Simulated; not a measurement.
# TeSc, a composed functional: a self-consistent calculation at fixed positions

Program: an electronic-structure code (development build), plane waves with its own PAW datasets. The cell is a known structure type with other elements put in, at an estimated volume. It was generated, and needn't be a real material.

## Input

Lengths are in Å, energies in eV and positions fractional. Keys for the starting density, mixing and convergence are left out.

```yaml
crystal:
  lattice:
    - [0.0, 3.028821, 3.028821]
    - [3.028821, 0.0, 3.028821]
    - [3.028821, 3.028821, 0.0]
  atoms:
    - { symbol: Te, position: [0.5, 0.5, 0.5] }
    - { symbol: Sc, position: [0.0, 0.0, 0.0] }
kpoints:
  mp_grid: { grid: [5, 5, 5], shift: [0.0, 0.0, 0.0] }
magnetization:
  spin_polarized: false
scf:
  occupations: { method: fermi_dirac }
  lower_state_search: "off"
hamiltonian:
  pseudopotentials: { kind: paw }
  xc: { exchange: { rpw86: 0.87, pbe: 0.13 }, correlation: pbesol }
basis:
  ecutwfc: 420
```

## Result

- Free energy: -9193.6073 eV per cell, -4596.8037 eV per atom (its zero depends on the PAW datasets)
- Energy extrapolated to zero smearing: -9193.5761 eV per cell
- Valence electrons: 27
- k-points at the start of the run: 10
- Spin: not polarised

Electrons near each atom are the smooth valence density's integral over a sphere (radii in Å: Te 1.40, Sc 1.40). The spheres may overlap, only waves up to 11 Å⁻¹ are summed, and the values aren't ionic charges.

| Atom | Electrons |
|---|---|
| Te 1 | 14.26 |
| Sc 2 | 9.45 |

Long-wave Fourier components of the smooth valence density, as the integral over the cell of the density times exp(-iG·r), in electrons:

| h k l | d, Å | Re | Im |
|---|---|---|---|
| 0 0 1 | 3.497 | -3.57 | 0.00 |
| 0 1 0 | 3.497 | -3.57 | 0.00 |
| 1 0 0 | 3.497 | -3.57 | 0.00 |
| 1 1 1 | 3.497 | -3.57 | 0.00 |
| 0 1 1 | 3.029 | 15.8 | 0.00 |
| 1 0 1 | 3.029 | 15.8 | 0.00 |
| 1 1 0 | 3.029 | 15.8 | 0.00 |
| 0 1 -1 | 2.142 | 11.0 | 0.00 |
| 1 0 -1 | 2.142 | 11.0 | 0.00 |
| 1 1 2 | 2.142 | 11.0 | 0.00 |
| 1 2 1 | 2.142 | 11.0 | 0.00 |
| 1 -1 0 | 2.142 | 11.0 | 0.00 |
| 2 1 1 | 2.142 | 11.0 | 0.00 |
| 0 1 2 | 1.826 | -1.61 | 0.00 |

This state isn't known to be the ground state.
